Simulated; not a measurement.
# KF11Zr2Pd, BLYP: a self-consistent calculation at fixed positions

Program: an electronic-structure code (development build), plane waves with its own PAW datasets. The cell is a known structure type with other elements put in, at an estimated volume. It was generated, and needn't be a real material.

## Input

Lengths are in Å, energies in eV and positions fractional. Keys for the starting density, mixing and convergence are left out.

```yaml
crystal:
  lattice:
    - [5.929172, -2.040408, 5.104384]
    - [-0.824623, 5.882416, 0.0]
    - [-2.247799, -2.040408, 5.104384]
  atoms:
    - { symbol: K, position: [0.0, 0.0, 0.0] }
    - { symbol: F, position: [0.3479, 0.7396, 0.2608] }
    - { symbol: F, position: [0.6521, 0.2604, 0.7392] }
    - { symbol: F, position: [0.5, 0.5, 0.5] }
    - { symbol: F, position: [0.6985, 0.2033, 0.2204] }
    - { symbol: F, position: [0.3015, 0.7967, 0.7796] }
    - { symbol: Zr, position: [0.2313, 0.4993, 0.5007] }
    - { symbol: Zr, position: [0.7687, 0.5007, 0.4993] }
    - { symbol: Pd, position: [0.5, 0.0, 0.0] }
    - { symbol: F, position: [0.9998, 0.3344, 0.3351] }
    - { symbol: F, position: [0.0002, 0.6656, 0.6649] }
    - { symbol: F, position: [0.3011, 0.2207, 0.2026] }
    - { symbol: F, position: [0.6989, 0.7793, 0.7974] }
    - { symbol: F, position: [0.1098, 0.2662, 0.7336] }
    - { symbol: F, position: [0.8902, 0.7338, 0.2664] }
kpoints:
  mp_grid: { grid: [3, 4, 4], shift: [0.5, 0.0, 0.0] }
magnetization:
  spin_polarized: false
scf:
  occupations: { method: fermi_dirac }
  lower_state_search: "off"
hamiltonian:
  pseudopotentials: { kind: paw }
  xc: blyp
total_charge: 1
basis:
  ecutwfc: 420
```

## Result

- Free energy: -25862.8696 eV per cell, -1724.1913 eV per atom (its zero depends on the PAW datasets)
- Energy extrapolated to zero smearing: -25862.7659 eV per cell
- Valence electrons: 127
- k-points at the start of the run: 26
- Spin: not polarised

Electrons near each atom are the smooth valence density's integral over a sphere (radii in Å: K 1.40, F 0.96, Zr 1.40, Pd 1.40). The spheres may overlap, only waves up to 11 Å⁻¹ are summed, and the values aren't ionic charges.

| Atom | Electrons |
|---|---|
| K 1 | 7.98 |
| F 2 | 6.66 |
| F 3 | 6.66 |
| F 4 | 6.72 |
| F 5 | 6.65 |
| F 6 | 6.65 |
| Zr 7 | 10.00 |
| Zr 8 | 10.00 |
| Pd 9 | 16.51 |
| F 10 | 6.72 |
| F 11 | 6.72 |
| F 12 | 6.65 |
| F 13 | 6.65 |
| F 14 | 6.70 |
| F 15 | 6.70 |

Long-wave Fourier components of the smooth valence density, as its integral over the cell times exp(-iG·r), in electrons:

| h k l | d, Å | Re | Im |
|---|---|---|---|
| 1 0 0 | 7.267 | -5.04 | 0.00 |
| 0 1 0 | 5.462 | -4.63 | 0.00 |
| 0 0 1 | 5.461 | -4.65 | 0.00 |
| 1 -1 0 | 5.105 | -14.2 | 0.00 |
| 1 0 1 | 5.104 | -14.2 | 0.00 |
| 1 -1 1 | 4.700 | -7.47 | 0.00 |
| 0 1 -1 | 4.284 | 54.7 | 0.00 |
| 1 1 0 | 3.877 | -9.38 | 0.00 |
| 1 0 -1 | 3.876 | -9.47 | 0.00 |
| 2 -1 1 | 3.678 | 0.69 | 0.00 |
| 2 0 0 | 3.634 | 2.69 | 0.00 |
| 0 1 1 | 3.545 | 34.8 | 0.00 |
| 2 -1 0 | 3.511 | 37.4 | 0.00 |
| 2 0 1 | 3.511 | 37.3 | 0.00 |

This state isn't known to be the ground state.
